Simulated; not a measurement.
# PrB2In9, r2SCAN +U: a self-consistent calculation at fixed positions

Program: an electronic-structure code (development build), plane waves with its own PAW datasets. The cell is a known structure type with other elements put in, at an estimated volume. It was generated, and needn't be a real material.

## Input

Lengths are in Å, energies in eV and positions fractional. Keys for the starting density, mixing and convergence are left out.

```yaml
crystal:
  lattice:
    - [4.357442, 7.547309, 0.0]
    - [-4.357442, 7.547309, 0.0]
    - [0.0, 0.0, 4.199481]
  symmetry: { detect: false, time_reversal: true }
  atoms:
    - { symbol: Pr, position: [0.0, 0.0, 0.0] }
    - { symbol: B, position: [0.3333, 0.3334, 0.0] }
    - { symbol: B, position: [0.6666, 0.6667, 0.0] }
    - { symbol: In, position: [0.2084, 0.20839, 0.5] }
    - { symbol: In, position: [0.79161, 0.41679, 0.5] }
    - { symbol: In, position: [0.58321, 0.2084, 0.5] }
    - { symbol: In, position: [0.7916, 0.79161, 0.5] }
    - { symbol: In, position: [0.20839, 0.58321, 0.5] }
    - { symbol: In, position: [0.41679, 0.7916, 0.5] }
    - { symbol: In, position: [0.0, 0.5, 0.0] }
    - { symbol: In, position: [0.5, 0.5, 0.0] }
    - { symbol: In, position: [0.5, 0.0, 0.0] }
kpoints:
  mp_grid: { grid: [3, 3, 4], shift: [0.0, 0.0, 0.0] }
magnetization:
  spin_polarized: false
scf:
  occupations: { method: methfessel_paxton, width: 0.05 }
hamiltonian:
  pseudopotentials: { kind: paw }
  xc: r2scan
  hubbard:
    projectors: all-electron-ortho-atomic
    sites: [{ species: Pr, l: f, u_eff: 4.15 }]
basis:
  ecutwfc: 500
```

## Result

- Free energy: -57760.9699 eV per cell, -4813.4142 eV per atom (its zero depends on the PAW datasets)
- Energy extrapolated to zero smearing: -57760.9689 eV per cell
- Valence electrons: 136
- k-points at the start of the run: 19
- Spin: not polarised

Electrons near each atom are the smooth valence density's integral over a sphere (radii in Å: Pr 1.40, B 1.15, In 1.40). The spheres may overlap, only waves up to 11 Å⁻¹ are summed, and the values aren't ionic charges.

| Atom | Electrons |
|---|---|
| Pr 1 | 10.21 |
| B 2 | 2.40 |
| B 3 | 2.40 |
| In 4 | 11.46 |
| In 5 | 11.46 |
| In 6 | 11.46 |
| In 7 | 11.46 |
| In 8 | 11.46 |
| In 9 | 11.46 |
| In 10 | 11.54 |
| In 11 | 11.54 |
| In 12 | 11.54 |

Eigenvalues of the Hubbard occupation matrices (for one spin):

- Pr 1 4f: 0.01 0.01 0.01 0.01 0.02 0.03 0.99

Long-wave Fourier components of the smooth valence density, as its integral over the cell times exp(-iG·r), in electrons:

| h k l | d, Å | Re | Im |
|---|---|---|---|
| 0 1 0 | 7.547 | -11.6 | 0.00 |
| 1 0 0 | 7.547 | -11.6 | 0.00 |
| 1 1 0 | 7.547 | -11.6 | 0.00 |
| 1 -1 0 | 4.357 | -5.54 | 0.00 |
| 1 2 0 | 4.357 | -5.54 | 0.00 |
| 2 1 0 | 4.357 | -5.54 | 0.00 |
| 0 0 1 | 4.199 | -16.8 | 0.00 |
| 0 2 0 | 3.774 | 10.1 | 0.00 |
| 2 0 0 | 3.774 | 10.1 | 0.00 |
| 2 2 0 | 3.774 | 10.1 | 0.00 |
| 0 1 1 | 3.670 | 2.45 | 0.00 |
| 0 1 -1 | 3.670 | 2.45 | 0.00 |
| 1 0 1 | 3.670 | 2.45 | 0.00 |
| 1 0 -1 | 3.670 | 2.45 | 0.00 |

This state isn't known to be the ground state.
